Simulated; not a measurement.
# Mn2Sb2S4Br2, r2SCAN: a self-consistent calculation at fixed positions

Program: an electronic-structure code (development build), plane waves with its own PAW datasets. The cell is a slab in vacuum. It was generated, and needn't be a real material.

## Input

Lengths are in Å, energies in eV and positions fractional. Keys for the starting density, mixing and convergence are left out.

```yaml
crystal:
  lattice:
    - [6.741934, 0.0, 0.0]
    - [-1.087807, -3.708894, 0.0]
    - [0.0, 0.0, 22.488386]
  atoms:
    - { symbol: Mn, position: [0.046792, 0.023469, 0.362497], spin: 4.5 }
    - { symbol: Sb, position: [0.598003, 0.301339, 0.081753] }
    - { symbol: Sb, position: [0.481184, 0.776201, 0.239348] }
    - { symbol: S, position: [0.926817, 0.963446, 0.055086] }
    - { symbol: S, position: [0.166558, 0.192597, 0.258912] }
    - { symbol: Br, position: [0.752258, 0.37244, 0.341431] }
    - { symbol: Br, position: [0.365129, 0.736646, 0.403596] }
    - { symbol: S, position: [0.778021, 0.344671, 0.172807] }
    - { symbol: S, position: [0.28934, 0.638337, 0.124131] }
    - { symbol: Mn, position: [0.988031, 0.938506, 0.160859], spin: -4.5 }
kpoints:
  mp_grid: { grid: [3, 5, 1], shift: [0.5, 0.5, 0.0] }
magnetization:
  spin_polarized: true
scf:
  occupations: { method: fermi_dirac }
hamiltonian:
  pseudopotentials: { kind: paw }
  xc: r2scan
basis:
  ecutwfc: 500
```

## Result

- Free energy: -30019.5318 eV per cell, -3001.9532 eV per atom (its zero depends on the PAW datasets)
- Energy extrapolated to zero smearing: -30019.5248 eV per cell
- Valence electrons: 98
- k-points at the start of the run: 8
- Spin: collinear
- Total spin moment of the cell: about 0.0 μB

Electrons near each atom are the smooth valence density's integral over a sphere (radii in Å: Mn 1.40, Sb 1.40, S 1.32, Br 1.40). The spheres may overlap, only waves up to 11 Å⁻¹ are summed, and the values aren't ionic charges. The spin moments are the program's own, from other spheres that don't overlap.

| Atom | Electrons | Spin moment, μB |
|---|---|---|
| Mn 1 | 13.63 | 4.41 |
| Sb 2 | 12.87 | -0.03 |
| Sb 3 | 12.70 | -0.04 |
| S 4 | 5.15 | -0.05 |
| S 5 | 5.27 | -0.02 |
| Br 6 | 6.08 | 0.04 |
| Br 7 | 6.03 | 0.04 |
| S 8 | 5.52 | -0.02 |
| S 9 | 5.15 | -0.02 |
| Mn 10 | 14.12 | -4.08 |

Long-wave Fourier components of the smooth valence density, as its integral over the cell times exp(-iG·r), in electrons:

| h k l | d, Å | Re | Im |
|---|---|---|---|
| 0 0 1 | 22.488 | 14.9 | -72.9 |
| 0 0 2 | 11.244 | -20.0 | -14.0 |
| 0 0 3 | 7.496 | -2.05 | -18.5 |
| 1 0 0 | 6.469 | 5.96 | 2.35 |
| 1 0 1 | 6.217 | -4.49 | 5.97 |
| 1 0 -1 | 6.217 | -3.91 | 16.2 |
| 0 0 4 | 5.622 | -23.2 | -3.43 |
| 1 0 2 | 5.607 | 8.91 | 10.1 |
| 1 0 -2 | 5.607 | -12.1 | -0.77 |
| 1 0 3 | 4.898 | 6.80 | -6.93 |
| 1 0 -3 | 4.898 | -3.77 | 6.07 |
| 0 0 5 | 4.498 | 4.26 | 8.15 |
| 1 0 4 | 4.244 | -12.0 | 3.05 |
| 1 0 -4 | 4.244 | -26.2 | -7.94 |

This state isn't known to be the ground state.
